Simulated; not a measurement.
# Yb2Te2, PBE: a self-consistent calculation at fixed positions

Program: an electronic-structure code (development build), plane waves with its own PAW datasets. The cell matches entry 1010893 of the Crystallography Open Database, at 1.004 times its volume per atom.

## Input

Lengths are in Å, energies in eV and positions fractional. Keys for the starting density, mixing and convergence are left out.

```yaml
crystal:
  lattice:
    - [3.17459869, 3.17459869, 6.34919738]
    - [-3.17459869, 3.17459869, 0.0]
    - [3.17459869, 3.17459869, 0.0]
  atoms:
    - { symbol: Yb, position: [0.0, 0.0, 0.0], spin: 1.0 }
    - { symbol: Yb, position: [0.5, 0.5, 0.0], spin: 1.0 }
    - { symbol: Te, position: [0.0, 0.5, 0.5], spin: 0.0 }
    - { symbol: Te, position: [0.5, 0.0, 0.5], spin: 0.0 }
kpoints:
  mp_grid: { grid: [3, 4, 5], shift: [0.5, 0.5, 0.5] }
magnetization:
  spin_polarized: true
scf:
  occupations: { method: fermi_dirac, width: 0.0103 }
hamiltonian:
  pseudopotentials: { kind: paw }
  xc: pbe
basis:
  ecutwfc: 420
```

## Result

- Free energy: -41556.0662 eV per cell, -10389.0165 eV per atom (its zero depends on the PAW datasets)
- Energy extrapolated to zero smearing: -41556.0662 eV per cell
- Valence electrons: 80
- k-points at the start of the run: 16
- Spin: collinear, with every site's spin moment under 0.01 μB

Electrons near each atom are the smooth valence density's integral over a sphere (radii in Å: Yb 1.40, Te 1.40). The spheres may overlap, only waves up to 11 Å⁻¹ are summed, and the values aren't ionic charges.

| Atom | Electrons |
|---|---|
| Yb 1 | 22.02 |
| Yb 2 | 22.02 |
| Te 3 | 14.24 |
| Te 4 | 14.24 |

Long-wave Fourier components of the smooth valence density, as its integral over the cell times exp(-iG·r), in electrons:

| h k l | d, Å | Re | Im |
|---|---|---|---|
| 1 1 0 | 3.666 | 14.4 | 0.00 |
| 1 -1 0 | 3.666 | 14.4 | 0.00 |
| 0 0 1 | 3.666 | 14.4 | 0.00 |
| 2 0 1 | 3.666 | 14.4 | 0.00 |
| 1 1 1 | 3.175 | 53.8 | 0.00 |
| 1 -1 1 | 3.175 | 53.8 | 0.00 |
| 2 0 0 | 3.175 | 53.8 | 0.00 |
| 0 2 0 | 2.245 | 40.6 | 0.00 |
| 1 1 -1 | 2.245 | 40.6 | 0.00 |
| 2 0 2 | 2.245 | 40.6 | 0.00 |
| 3 1 1 | 2.245 | 40.6 | 0.00 |
| 1 -1 -1 | 2.245 | 40.6 | 0.00 |
| 3 -1 1 | 2.245 | 40.6 | 0.00 |
| 0 2 1 | 1.914 | 11.7 | 0.00 |

This state isn't known to be the ground state.
